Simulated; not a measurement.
# Ni10Sm2, PBE: a self-consistent calculation at fixed positions

Program: an electronic-structure code (development build), plane waves with its own PAW datasets. The cell matches entry 1538093 of the Crystallography Open Database, at 1.007 times its volume per atom.

## Input

Lengths are in Å, energies in eV and positions fractional. Keys for the starting density, mixing and convergence are left out.

```yaml
crystal:
  lattice:
    - [2.46766214, 4.27411712, 0.0]
    - [7.40298643, -4.27411712, 0.0]
    - [0.0, 0.0, 3.98313947]
  atoms:
    - { symbol: Ni, position: [0.0, 0.3333, 0.0], spin: 2.0 }
    - { symbol: Ni, position: [0.5, 0.8333, 0.0], spin: 2.0 }
    - { symbol: Ni, position: [0.49995, 0.16665, 0.0], spin: 2.0 }
    - { symbol: Ni, position: [0.99995, 0.66665, 0.0], spin: 2.0 }
    - { symbol: Sm, position: [0.0, 0.0, 0.0], spin: 5.0 }
    - { symbol: Sm, position: [0.5, 0.5, 0.0], spin: 5.0 }
    - { symbol: Ni, position: [0.25, 0.25, 0.5], spin: 2.0 }
    - { symbol: Ni, position: [0.75, 0.75, 0.5], spin: 2.0 }
    - { symbol: Ni, position: [0.0, 0.5, 0.5], spin: 2.0 }
    - { symbol: Ni, position: [0.5, 0.0, 0.5], spin: 2.0 }
    - { symbol: Ni, position: [0.25, 0.75, 0.5], spin: 2.0 }
    - { symbol: Ni, position: [0.75, 0.25, 0.5], spin: 2.0 }
kpoints:
  mp_grid: { grid: [4, 2, 5], shift: [0.0, 0.0, 0.0] }
magnetization:
  spin_polarized: true
scf:
  occupations: { method: cold, width: 0.0154 }
hamiltonian:
  pseudopotentials: { kind: paw }
  xc: pbe
basis:
  ecutwfc: 420
```

## Result

- Free energy: -74888.7131 eV per cell, -6240.7261 eV per atom (its zero depends on the PAW datasets)
- Energy extrapolated to zero smearing: -74888.7127 eV per cell
- Valence electrons: 212
- k-points at the start of the run: 22 (the crystal's symmetry wasn't imposed)
- Spin: collinear

Electrons near each atom are the smooth valence density's integral over a sphere (radii in Å: Ni 1.38, Sm 1.40). The spheres may overlap, only waves up to 11 Å⁻¹ are summed, and the values aren't ionic charges. The spin moments are the program's own, from other spheres that don't overlap.

| Atom | Electrons | Spin moment, μB |
|---|---|---|
| Ni 1 | 17.87 | -0.49 |
| Ni 2 | 17.87 | -0.49 |
| Ni 3 | 17.87 | -0.49 |
| Ni 4 | 17.87 | -0.49 |
| Sm 5 | 13.81 | 5.38 |
| Sm 6 | 13.81 | 5.38 |
| Ni 7 | 17.85 | -0.52 |
| Ni 8 | 17.85 | -0.52 |
| Ni 9 | 17.85 | -0.52 |
| Ni 10 | 17.85 | -0.52 |
| Ni 11 | 17.85 | -0.52 |
| Ni 12 | 17.85 | -0.52 |

Long-wave Fourier components of the smooth valence density, as its integral over the cell times exp(-iG·r), in electrons:

| h k l | d, Å | Re | Im |
|---|---|---|---|
| 1 -1 0 | 4.274 | -39.3 | 0.00 |
| 0 2 0 | 4.274 | -39.3 | -0.01 |
| 1 1 0 | 4.274 | -39.3 | -0.01 |
| 0 0 1 | 3.983 | -8.43 | 0.00 |
| 1 -1 1 | 2.914 | 16.9 | 0.00 |
| 1 -1 -1 | 2.914 | 16.9 | 0.00 |
| 0 2 1 | 2.914 | 16.9 | -0.01 |
| 0 2 -1 | 2.914 | 16.9 | -0.01 |
| 1 1 1 | 2.914 | 16.9 | -0.01 |
| 1 1 -1 | 2.914 | 16.9 | -0.01 |
| 1 -3 0 | 2.468 | 38.2 | -0.02 |
| 2 0 0 | 2.468 | 38.2 | 0.02 |
| 1 3 0 | 2.468 | 38.2 | 0.03 |
| 2 -2 0 | 2.137 | 55.3 | 0.00 |

This state isn't known to be the ground state. An open f shell has many self-consistent states, and a run often ends in a higher one.
